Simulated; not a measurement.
# LaPd, r2SCAN: a self-consistent calculation at fixed positions

Program: an electronic-structure code (development build), plane waves with its own PAW datasets. The cell is a known structure type with other elements put in, at an estimated volume. It was generated, and needn't be a real material.

## Input

Lengths are in Å, energies in eV and positions fractional. Keys for the starting density, mixing and convergence are left out.

```yaml
crystal:
  lattice:
    - [3.563941, 0.0, 0.0]
    - [0.0, 3.563941, 0.0]
    - [0.0, 0.0, 3.563941]
  atoms:
    - { symbol: La, position: [0.5, 0.5, 0.5] }
    - { symbol: Pd, position: [0.0, 0.0, 0.0] }
kpoints:
  mp_grid: { grid: [5, 5, 5], shift: [0.0, 0.0, 0.0] }
magnetization:
  spin_polarized: false
scf:
  occupations: { method: fermi_dirac }
  lower_state_search: "off"
hamiltonian:
  pseudopotentials: { kind: paw }
  xc: r2scan
basis:
  ecutwfc: 500
```

## Result

- Free energy: -13251.8416 eV per cell, -6625.9208 eV per atom (its zero depends on the PAW datasets)
- Energy extrapolated to zero smearing: -13251.8047 eV per cell
- Valence electrons: 29
- k-points at the start of the run: 10
- Spin: not polarised

Electrons near each atom are the smooth valence density's integral over a sphere (radii in Å: La 1.40, Pd 1.40). The spheres may overlap, only waves up to 11 Å⁻¹ are summed, and the values aren't ionic charges.

| Atom | Electrons |
|---|---|
| La 1 | 8.30 |
| Pd 2 | 17.41 |

Long-wave Fourier components of the smooth valence density, as the integral over the cell of the density times exp(-iG·r), in electrons:

| h k l | d, Å | Re | Im |
|---|---|---|---|
| 0 0 1 | 3.564 | 8.05 | 0.00 |
| 0 1 0 | 3.564 | 8.05 | 0.00 |
| 1 0 0 | 3.564 | 8.05 | 0.00 |
| 0 1 1 | 2.520 | 12.7 | 0.00 |
| 0 1 -1 | 2.520 | 12.7 | 0.00 |
| 1 0 1 | 2.520 | 12.7 | 0.00 |
| 1 0 -1 | 2.520 | 12.7 | 0.00 |
| 1 1 0 | 2.520 | 12.7 | 0.00 |
| 1 -1 0 | 2.520 | 12.7 | 0.00 |
| 1 1 1 | 2.058 | 6.02 | 0.00 |
| 1 1 -1 | 2.058 | 6.02 | 0.00 |
| 1 -1 1 | 2.058 | 6.02 | 0.00 |
| 1 -1 -1 | 2.058 | 6.02 | 0.00 |
| 0 0 2 | 1.782 | 6.82 | 0.00 |

This state isn't known to be the ground state.
